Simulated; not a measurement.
# CeRh3B2, PBE: a self-consistent calculation at fixed positions

Program: an electronic-structure code (development build), plane waves with its own PAW datasets. The cell is a known structure type with other elements put in, then strained and with its atoms displaced. It was generated, and needn't be a real material.

## Input

Lengths are in Å, energies in eV and positions fractional. Keys for the starting density, mixing and convergence are left out.

```yaml
crystal:
  lattice:
    - [2.818446, 4.84514, -0.212165]
    - [2.787687, -4.827324, -0.028301]
    - [0.158786, 0.061621, -3.14908]
  atoms:
    - { symbol: Ce, position: [0.998872, 0.999317, 0.011111] }
    - { symbol: Rh, position: [0.523764, 0.522072, 0.508758] }
    - { symbol: Rh, position: [0.515636, 0.016406, 0.519168] }
    - { symbol: Rh, position: [0.969644, 0.511516, 0.473777] }
    - { symbol: B, position: [0.320096, 0.661412, 0.052792] }
    - { symbol: B, position: [0.640266, 0.3341, 0.985765] }
kpoints:
  mp_grid: { grid: [4, 4, 6], shift: [0.5, 0.5, 0.5] }
magnetization:
  spin_polarized: true
scf:
  occupations: { method: fermi_dirac }
hamiltonian:
  pseudopotentials: { kind: paw }
  xc: pbe
basis:
  ecutwfc: 420
```

## Result

- Free energy: -26099.3496 eV per cell, -4349.8916 eV per atom (its zero depends on the PAW datasets)
- Energy extrapolated to zero smearing: -26099.2522 eV per cell
- Valence electrons: 69
- k-points at the start of the run: 48
- Spin: collinear
- Total spin moment of the cell: about 0.8 μB

Electrons near each atom are the smooth valence density's integral over a sphere (radii in Å: Ce 1.40, Rh 1.40, B 1.15). The spheres may overlap, only waves up to 11 Å⁻¹ are summed, and the values aren't ionic charges. The spin moments are the program's own, from other spheres that don't overlap.

| Atom | Electrons | Spin moment, μB |
|---|---|---|
| Ce 1 | 9.41 | 0.68 |
| Rh 2 | 16.59 | -0.02 |
| Rh 3 | 16.47 | -0.01 |
| Rh 4 | 16.57 | -0.02 |
| B 5 | 2.79 | 0.00 |
| B 6 | 3.02 | 0.00 |

Long-wave Fourier components of the smooth valence density, as its integral over the cell times exp(-iG·r), in electrons:

| h k l | d, Å | Re | Im |
|---|---|---|---|
| 1 0 0 | 4.845 | -8.39 | 5.93 |
| 1 -1 0 | 4.833 | -7.51 | -4.09 |
| 0 1 0 | 4.830 | -8.21 | 1.53 |
| 0 0 1 | 3.138 | -25.3 | -0.59 |
| 2 -1 0 | 2.796 | -2.78 | -3.12 |
| 1 1 0 | 2.793 | -3.96 | -1.58 |
| 1 -2 0 | 2.787 | -4.25 | 1.12 |
| 1 0 1 | 2.762 | 12.3 | -7.91 |
| 0 1 1 | 2.708 | 12.8 | 1.03 |
| 1 -1 1 | 2.679 | 11.8 | 3.29 |
| 1 -1 -1 | 2.587 | 11.3 | 1.59 |
| 0 1 -1 | 2.561 | 10.8 | -3.07 |
| 1 0 -1 | 2.521 | 11.5 | -0.75 |
| 2 0 0 | 2.422 | 26.8 | -1.18 |

This state isn't known to be the ground state. An open f shell has many self-consistent states, and a run often ends in a higher one.
